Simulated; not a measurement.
# Ta4N8, PBEsol with spin-orbit coupling: a self-consistent calculation at fixed positions

Program: an electronic-structure code (development build), plane waves with its own PAW datasets. The cell is a known structure type with other elements put in, at an estimated volume. It was generated, and needn't be a real material.

## Input

Lengths are in Å, energies in eV and positions fractional. Keys for the starting density, mixing and convergence are left out.

```yaml
crystal:
  lattice:
    - [3.747943, 0.0, 0.0]
    - [0.0, 6.623565, 0.0]
    - [-1.873082, 0.0, 4.759972]
  atoms:
    - { symbol: Ta, position: [0.3549, 0.34041, 0.19965] }
    - { symbol: Ta, position: [0.6451, 0.84041, 0.30035] }
    - { symbol: Ta, position: [0.6451, 0.65959, 0.80035] }
    - { symbol: Ta, position: [0.3549, 0.15959, 0.69965] }
    - { symbol: "N", position: [0.194, 0.038, 0.0311] }
    - { symbol: "N", position: [0.806, 0.538, 0.4689] }
    - { symbol: "N", position: [0.806, 0.962, 0.9689] }
    - { symbol: "N", position: [0.194, 0.462, 0.5311] }
    - { symbol: "N", position: [0.259, 0.6381, 0.024] }
    - { symbol: "N", position: [0.741, 0.1381, 0.476] }
    - { symbol: "N", position: [0.741, 0.3619, 0.976] }
    - { symbol: "N", position: [0.259, 0.8619, 0.524] }
kpoints:
  mp_grid: { grid: [5, 3, 4], shift: [0.5, 0.0, 0.0] }
magnetization:
  noncollinear: true
  spin_orbit: true
scf:
  occupations: { method: fermi_dirac }
hamiltonian:
  pseudopotentials: { kind: paw_fr }
  xc: pbesol
basis:
  ecutwfc: 420
```

## Result

- Free energy: -42349.1809 eV per cell, -3529.0984 eV per atom (its zero depends on the PAW datasets)
- Energy extrapolated to zero smearing: -42349.1348 eV per cell
- Valence electrons: 92
- k-points at the start of the run: 22
- Spin: spinor wavefunctions, with every site's spin moment under 0.01 μB

Electrons near each atom are the smooth valence density's integral over a sphere (radii in Å: Ta 1.40, N 1.02). The spheres may overlap, only waves up to 11 Å⁻¹ are summed, and the values aren't ionic charges.

| Atom | Electrons |
|---|---|
| Ta 1 | 11.70 |
| Ta 2 | 11.70 |
| Ta 3 | 11.70 |
| Ta 4 | 11.70 |
| N 5 | 5.15 |
| N 6 | 5.15 |
| N 7 | 5.15 |
| N 8 | 5.15 |
| N 9 | 5.02 |
| N 10 | 5.02 |
| N 11 | 5.02 |
| N 12 | 5.02 |

Long-wave Fourier components of the smooth valence density, as its integral over the cell times exp(-iG·r), in electrons:

| h k l | d, Å | Re | Im |
|---|---|---|---|
| 0 1 1 | 3.865 | -0.82 | 0.00 |
| 0 1 -1 | 3.865 | -0.82 | 0.00 |
| 1 0 0 | 3.488 | -14.6 | 0.00 |
| 0 2 0 | 3.312 | -1.78 | 0.00 |
| 1 1 0 | 3.086 | -10.1 | 0.00 |
| 1 -1 0 | 3.086 | 10.1 | 0.00 |
| 1 1 -1 | 3.086 | -2.21 | 0.00 |
| 1 -1 -1 | 3.086 | -2.21 | 0.00 |
| 0 2 1 | 2.719 | 16.9 | 0.00 |
| 0 2 -1 | 2.719 | -16.9 | 0.00 |
| 1 0 -2 | 2.422 | 28.8 | 0.00 |
| 1 2 0 | 2.401 | 8.02 | 0.00 |
| 1 -2 0 | 2.401 | 8.02 | 0.00 |
| 1 2 -1 | 2.401 | -0.74 | 0.00 |

This state isn't known to be the ground state.
